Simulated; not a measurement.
# Ag2As2K4, r2SCAN with spin-orbit coupling: a self-consistent calculation at fixed positions

Program: an electronic-structure code (development build), plane waves with its own PAW datasets. The cell is a known structure type with other elements put in, at an estimated volume. It was generated, and needn't be a real material.

## Input

Lengths are in Å, energies in eV and positions fractional. Keys for the starting density, mixing and convergence are left out.

```yaml
crystal:
  lattice:
    - [5.025086, 3.796926, 0.0]
    - [5.025086, -3.796926, 0.0]
    - [0.0, 0.0, -6.333857]
  atoms:
    - { symbol: Ag, position: [0.5, 0.5, 0.0] }
    - { symbol: Ag, position: [0.5, 0.5, 0.5] }
    - { symbol: As, position: [0.25211, 0.74789, 0.75] }
    - { symbol: As, position: [0.74789, 0.25211, 0.25] }
    - { symbol: K, position: [0.68271, 0.97299, 0.75] }
    - { symbol: K, position: [0.31729, 0.02701, 0.25] }
    - { symbol: K, position: [0.97299, 0.68271, 0.25] }
    - { symbol: K, position: [0.02701, 0.31729, 0.75] }
kpoints:
  mp_grid: { grid: [3, 3, 3], shift: [0.0, 0.0, 0.0] }
magnetization:
  noncollinear: true
  spin_orbit: true
scf:
  occupations: { method: gaussian, width: 0.1205 }
hamiltonian:
  pseudopotentials: { kind: paw_fr }
  xc: r2scan
basis:
  ecutwfc: 500
```

## Result

- Free energy: -31087.4606 eV per cell, -3885.9326 eV per atom (its zero depends on the PAW datasets)
- Energy extrapolated to zero smearing: -31087.4606 eV per cell
- Valence electrons: 104
- k-points at the start of the run: 8
- Spin: spinor wavefunctions, with every site's spin moment under 0.01 μB

Electrons near each atom are the smooth valence density's integral over a sphere (radii in Å: Ag 1.40, As 1.40, K 1.40). The spheres may overlap, only waves up to 11 Å⁻¹ are summed, and the values aren't ionic charges.

| Atom | Electrons |
|---|---|
| Ag 1 | 18.18 |
| Ag 2 | 18.18 |
| As 3 | 14.15 |
| As 4 | 14.15 |
| K 5 | 7.84 |
| K 6 | 7.84 |
| K 7 | 7.84 |
| K 8 | 7.84 |

Long-wave Fourier components of the smooth valence density, as the integral over the cell of the density times exp(-iG·r), in electrons:

| h k l | d, Å | Re | Im |
|---|---|---|---|
| 0 1 0 | 6.059 | -25.9 | 0.00 |
| 1 0 0 | 6.059 | -25.9 | 0.00 |
| 1 1 0 | 5.025 | 43.1 | 0.00 |
| 1 0 1 | 4.378 | 15.2 | 0.00 |
| 1 0 -1 | 4.378 | -15.2 | 0.00 |
| 0 1 1 | 4.378 | -15.2 | 0.00 |
| 0 1 -1 | 4.378 | 15.2 | 0.00 |
| 1 -1 0 | 3.797 | -0.29 | 0.00 |
| 1 -1 1 | 3.257 | -21.4 | 0.00 |
| 1 -1 -1 | 3.257 | 21.4 | 0.00 |
| 0 0 2 | 3.167 | -15.8 | 0.00 |
| 1 2 0 | 3.065 | -38.3 | 0.00 |
| 2 1 0 | 3.065 | -38.3 | 0.00 |
| 0 2 0 | 3.029 | 8.10 | 0.00 |

This state isn't known to be the ground state.
